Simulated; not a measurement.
# Ba2Zn2F8, BLYP: a self-consistent calculation at fixed positions

Program: an electronic-structure code (development build), plane waves with its own PAW datasets. The cell is a known structure type with other elements put in, at an estimated volume. It was generated, and needn't be a real material.

## Input

Lengths are in Å, energies in eV and positions fractional. Keys for the starting density, mixing and convergence are left out.

```yaml
crystal:
  lattice:
    - [4.079925, 0.0, 0.0]
    - [2.039963, -7.1627, 0.0]
    - [0.0, 0.0, -5.756379]
  atoms:
    - { symbol: Ba, position: [0.85147, 0.29706, 0.4637] }
    - { symbol: Ba, position: [0.14853, 0.70294, 0.9637] }
    - { symbol: Zn, position: [0.4135, 0.173, 0.0] }
    - { symbol: Zn, position: [0.5865, 0.827, 0.5] }
    - { symbol: F, position: [0.3064, 0.3872, 0.197] }
    - { symbol: F, position: [0.6936, 0.6128, 0.697] }
    - { symbol: F, position: [0.3344, 0.3312, 0.7394] }
    - { symbol: F, position: [0.6656, 0.6688, 0.2394] }
    - { symbol: F, position: [0.4727, 0.0546, 0.3082] }
    - { symbol: F, position: [0.5273, 0.9454, 0.8082] }
    - { symbol: F, position: [0.9219, 0.1562, 0.0101] }
    - { symbol: F, position: [0.0781, 0.8438, 0.5101] }
kpoints:
  mp_grid: { grid: [5, 3, 3], shift: [0.5, 0.5, 0.5] }
magnetization:
  spin_polarized: false
scf:
  occupations: { method: fermi_dirac }
  lower_state_search: "off"
hamiltonian:
  pseudopotentials: { kind: paw }
  xc: blyp
basis:
  ecutwfc: 420
```

## Result

- Free energy: -25095.0463 eV per cell, -2091.2539 eV per atom (its zero depends on the PAW datasets)
- Energy extrapolated to zero smearing: -25095.0463 eV per cell
- Valence electrons: 100
- k-points at the start of the run: 16
- Spin: not polarised

Electrons near each atom are the smooth valence density's integral over a sphere (radii in Å: Ba 1.40, Zn 1.40, F 0.96). The spheres may overlap, only waves up to 11 Å⁻¹ are summed, and the values aren't ionic charges.

| Atom | Electrons |
|---|---|
| Ba 1 | 7.36 |
| Ba 2 | 7.36 |
| Zn 3 | 12.13 |
| Zn 4 | 12.13 |
| F 5 | 6.77 |
| F 6 | 6.77 |
| F 7 | 6.77 |
| F 8 | 6.77 |
| F 9 | 6.76 |
| F 10 | 6.76 |
| F 11 | 6.74 |
| F 12 | 6.74 |

Long-wave Fourier components of the smooth valence density, as its integral over the cell times exp(-iG·r), in electrons:

| h k l | d, Å | Re | Im |
|---|---|---|---|
| 0 1 0 | 7.163 | 8.96 | 0.00 |
| 0 1 1 | 4.487 | -3.97 | -17.6 |
| 0 1 -1 | 4.487 | 3.97 | -17.6 |
| 1 0 0 | 3.924 | -21.8 | 0.00 |
| 1 1 0 | 3.924 | -21.8 | 0.00 |
| 0 2 0 | 3.581 | -17.7 | 0.00 |
| 1 0 1 | 3.242 | -0.35 | -12.0 |
| 1 0 -1 | 3.242 | 0.35 | -12.0 |
| 1 1 1 | 3.242 | 0.35 | 12.0 |
| 1 1 -1 | 3.242 | -0.35 | 12.0 |
| 1 2 0 | 3.102 | 6.53 | 0.00 |
| 1 -1 0 | 3.102 | 6.53 | 0.00 |
| 0 2 1 | 3.041 | -5.45 | -22.6 |
| 0 2 -1 | 3.041 | 5.45 | -22.6 |

This state isn't known to be the ground state.
